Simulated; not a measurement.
# Rh2LuCo2, a composed functional: a self-consistent calculation at fixed positions

Program: an electronic-structure code (development build), plane waves with its own PAW datasets. The cell is a known structure type with other elements put in, at an estimated volume. It was generated, and needn't be a real material.

## Input

Lengths are in Å, energies in eV and positions fractional. Keys for the starting density, mixing and convergence are left out.

```yaml
crystal:
  lattice:
    - [0.0, 3.915798, 0.0]
    - [3.915798, 0.0, 0.0]
    - [1.957899, 1.957899, -4.831115]
  atoms:
    - { symbol: Rh, position: [0.75, 0.25, 0.5] }
    - { symbol: Rh, position: [0.25, 0.75, 0.5] }
    - { symbol: Lu, position: [0.0, 0.0, 0.0] }
    - { symbol: Co, position: [0.362, 0.362, 0.276] }
    - { symbol: Co, position: [0.638, 0.638, 0.724] }
kpoints:
  mp_grid: { grid: [3, 3, 2], shift: [0, 0, 0] }
magnetization:
  spin_polarized: false
scf:
  occupations: { method: fermi_dirac, width: 0.1206 }
hamiltonian:
  pseudopotentials: { kind: paw }
  xc:
    exchange: pbe
    correlation: pbe
    exx: { coeff: 0.143, omega: 0.109 }
basis:
  ecutwfc: 420
```

## Result

The hybrid ran on the mesh above. Its free energy and density were then corrected to a 5×5×4 mesh, by adding the change that a PBE run showed between the two meshes.

- Free energy: -37788.0776 eV per cell, -7557.6155 eV per atom (its zero depends on the PAW datasets)
- Valence electrons: 93
- k-points at the start of the run: 8
- Spin: not polarised

Electrons near each atom are the smooth valence density's integral over a sphere (radii in Å: Rh 1.40, Lu 1.40, Co 1.39). The spheres may overlap, only waves up to 11 Å⁻¹ are summed, and the values aren't ionic charges.

| Atom | Electrons |
|---|---|
| Rh 1 | 16.86 |
| Rh 2 | 16.86 |
| Lu 3 | 22.83 |
| Co 4 | 17.58 |
| Co 5 | 17.58 |

Long-wave Fourier components of the smooth valence density, as its integral over the cell times exp(-iG·r), in electrons:

| h k l | d, Å | Re | Im |
|---|---|---|---|
| 0 0 1 | 4.831 | -11.9 | 0.00 |
| 0 1 0 | 3.629 | 1.11 | 0.00 |
| 0 1 1 | 3.629 | 1.11 | 0.00 |
| 1 0 0 | 3.629 | 1.11 | 0.00 |
| 1 0 1 | 3.629 | 1.11 | 0.00 |
| 1 1 1 | 2.769 | 20.5 | 0.00 |
| 1 -1 0 | 2.769 | 20.5 | 0.00 |
| 0 1 2 | 2.487 | 34.6 | 0.00 |
| 0 1 -1 | 2.487 | 34.6 | 0.00 |
| 1 0 2 | 2.487 | 34.6 | 0.00 |
| 1 0 -1 | 2.487 | 34.6 | 0.00 |
| 0 0 2 | 2.416 | 11.0 | 0.00 |
| 1 1 0 | 2.402 | 28.2 | 0.00 |
| 1 1 2 | 2.402 | 28.2 | 0.00 |

This state isn't known to be the ground state.
